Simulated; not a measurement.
# CuNDy3, PBE: a self-consistent calculation at fixed positions

Program: an electronic-structure code (development build), plane waves with its own PAW datasets. The cell is a known structure type with other elements put in, at an estimated volume. It was generated, and needn't be a real material.

## Input

Lengths are in Å, energies in eV and positions fractional. Keys for the starting density, mixing and convergence are left out.

```yaml
crystal:
  lattice:
    - [4.65557, 0.0, 0.0]
    - [0.0, 4.65557, 0.0]
    - [0.0, 0.0, 4.65557]
  atoms:
    - { symbol: Cu, position: [0.0, 0.0, 0.0] }
    - { symbol: "N", position: [0.5, 0.5, 0.5] }
    - { symbol: Dy, position: [0.5, 0.5, 0.0] }
    - { symbol: Dy, position: [0.0, 0.5, 0.5] }
    - { symbol: Dy, position: [0.5, 0.0, 0.5] }
kpoints:
  mp_grid: { grid: [4, 4, 4], shift: [0.0, 0.0, 0.0] }
magnetization:
  spin_polarized: false
scf:
  occupations: { method: tetrahedron }
  lower_state_search: "off"
hamiltonian:
  pseudopotentials: { kind: paw }
  xc: pbe
basis:
  ecutwfc: 420
```

## Result

- Free energy: -38816.3208 eV per cell, -7763.2642 eV per atom (its zero depends on the PAW datasets)
- Valence electrons: 84
- k-points at the start of the run: 10
- Spin: not polarised

Electrons near each atom are the smooth valence density's integral over a sphere (radii in Å: Cu 1.40, N 1.02, Dy 1.40). The spheres may overlap, only waves up to 11 Å⁻¹ are summed, and the values aren't ionic charges.

| Atom | Electrons |
|---|---|
| Cu 1 | 18.30 |
| N 2 | 4.95 |
| Dy 3 | 18.02 |
| Dy 4 | 18.02 |
| Dy 5 | 18.02 |

Long-wave Fourier components of the smooth valence density, as its integral over the cell times exp(-iG·r), in electrons:

| h k l | d, Å | Re | Im |
|---|---|---|---|
| 0 0 1 | 4.656 | -3.53 | 0.00 |
| 0 1 0 | 4.656 | -3.53 | 0.00 |
| 1 0 0 | 4.656 | -3.53 | 0.00 |
| 0 1 1 | 3.292 | 5.45 | 0.00 |
| 0 1 -1 | 3.292 | 5.45 | 0.00 |
| 1 0 1 | 3.292 | 5.45 | 0.00 |
| 1 0 -1 | 3.292 | 5.45 | 0.00 |
| 1 1 0 | 3.292 | 5.45 | 0.00 |
| 1 -1 0 | 3.292 | 5.45 | 0.00 |
| 1 1 1 | 2.688 | 45.6 | 0.00 |
| 1 1 -1 | 2.688 | 45.6 | 0.00 |
| 1 -1 1 | 2.688 | 45.6 | 0.00 |
| 1 -1 -1 | 2.688 | 45.6 | 0.00 |
| 0 0 2 | 2.328 | 46.1 | 0.00 |

A later search on this cell and these settings reached a state 2.3 meV per atom lower, so the state above isn't the ground state.
